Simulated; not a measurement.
# Re2O4, PBE +U with spin-orbit coupling: a self-consistent calculation at fixed positions

Program: an electronic-structure code (development build), plane waves with its own PAW datasets. The cell is a known structure type with other elements put in, at an estimated volume. It was generated, and needn't be a real material.

## Input

Lengths are in Å, energies in eV and positions fractional. Keys for the starting density, mixing and convergence are left out.

```yaml
crystal:
  lattice:
    - [4.57469373, 0.0, 0.0]
    - [0.0, 4.57469373, 0.0]
    - [0.0, 0.0, 3.00718259]
  atoms:
    - { symbol: Re, position: [0.0, 0.0, 0.0] }
    - { symbol: Re, position: [0.5, 0.5, 0.5] }
    - { symbol: O, position: [0.304, 0.304, 0.0] }
    - { symbol: O, position: [0.696, 0.696, 0.0] }
    - { symbol: O, position: [0.804, 0.196, 0.5] }
    - { symbol: O, position: [0.196, 0.804, 0.5] }
kpoints:
  mp_grid: { grid: [4, 4, 6], shift: [0.0, 0.0, 0.5] }
magnetization:
  noncollinear: true
  spin_orbit: true
scf:
  occupations: { method: gaussian, width: 0.0682 }
hamiltonian:
  pseudopotentials: { kind: paw_fr }
  xc: pbe
  hubbard:
    projectors: all-electron-ortho-atomic
    sites: [{ species: Re, l: d, u_eff: 3.4 }]
basis:
  ecutwfc: 420
```

## Result

- Free energy: -24049.5447 eV per cell, -4008.2574 eV per atom (its zero depends on the PAW datasets)
- Energy extrapolated to zero smearing: -24049.5428 eV per cell
- Valence electrons: 54
- k-points at the start of the run: 48 (the crystal's symmetry wasn't imposed)
- Spin: spinor wavefunctions, with every site's spin moment under 0.01 μB

Electrons near each atom are the smooth valence density's integral over a sphere (radii in Å: Re 1.40, O 0.95). The spheres may overlap, only waves up to 11 Å⁻¹ are summed, and the values aren't ionic charges.

| Atom | Electrons |
|---|---|
| Re 1 | 14.48 |
| Re 2 | 14.46 |
| O 3 | 5.89 |
| O 4 | 5.89 |
| O 5 | 5.88 |
| O 6 | 5.88 |

Eigenvalues of the Hubbard occupation matrices (spin and orbital together):

- Re 1 5d: 0.25 0.25 0.33 0.33 0.35 0.35 0.69 0.69 0.93 0.93
- Re 2 5d: 0.25 0.25 0.34 0.34 0.36 0.36 0.65 0.65 0.94 0.94

Long-wave Fourier components of the smooth valence density, as its integral over the cell times exp(-iG·r), in electrons:

| h k l | d, Å | Re | Im |
|---|---|---|---|
| 1 1 0 | 3.235 | 19.5 | 0.00 |
| 1 -1 0 | 3.235 | 19.5 | 0.00 |
| 0 1 1 | 2.513 | 8.07 | 0.00 |
| 0 1 -1 | 2.513 | 8.07 | 0.00 |
| 1 0 1 | 2.513 | 8.07 | 0.00 |
| 1 0 -1 | 2.513 | 8.07 | 0.00 |
| 0 2 0 | 2.287 | 0.55 | 0.00 |
| 2 0 0 | 2.287 | 0.55 | 0.00 |
| 1 1 1 | 2.203 | -12.1 | 0.00 |
| 1 1 -1 | 2.203 | -12.1 | 0.00 |
| 1 -1 1 | 2.203 | 12.1 | 0.00 |
| 1 -1 -1 | 2.203 | 12.1 | 0.00 |
| 1 2 0 | 2.046 | 7.55 | 0.00 |
| 1 -2 0 | 2.046 | -7.54 | 0.00 |

A later search on this cell and these settings reached a state 221 meV per atom lower, so the state above isn't the ground state.
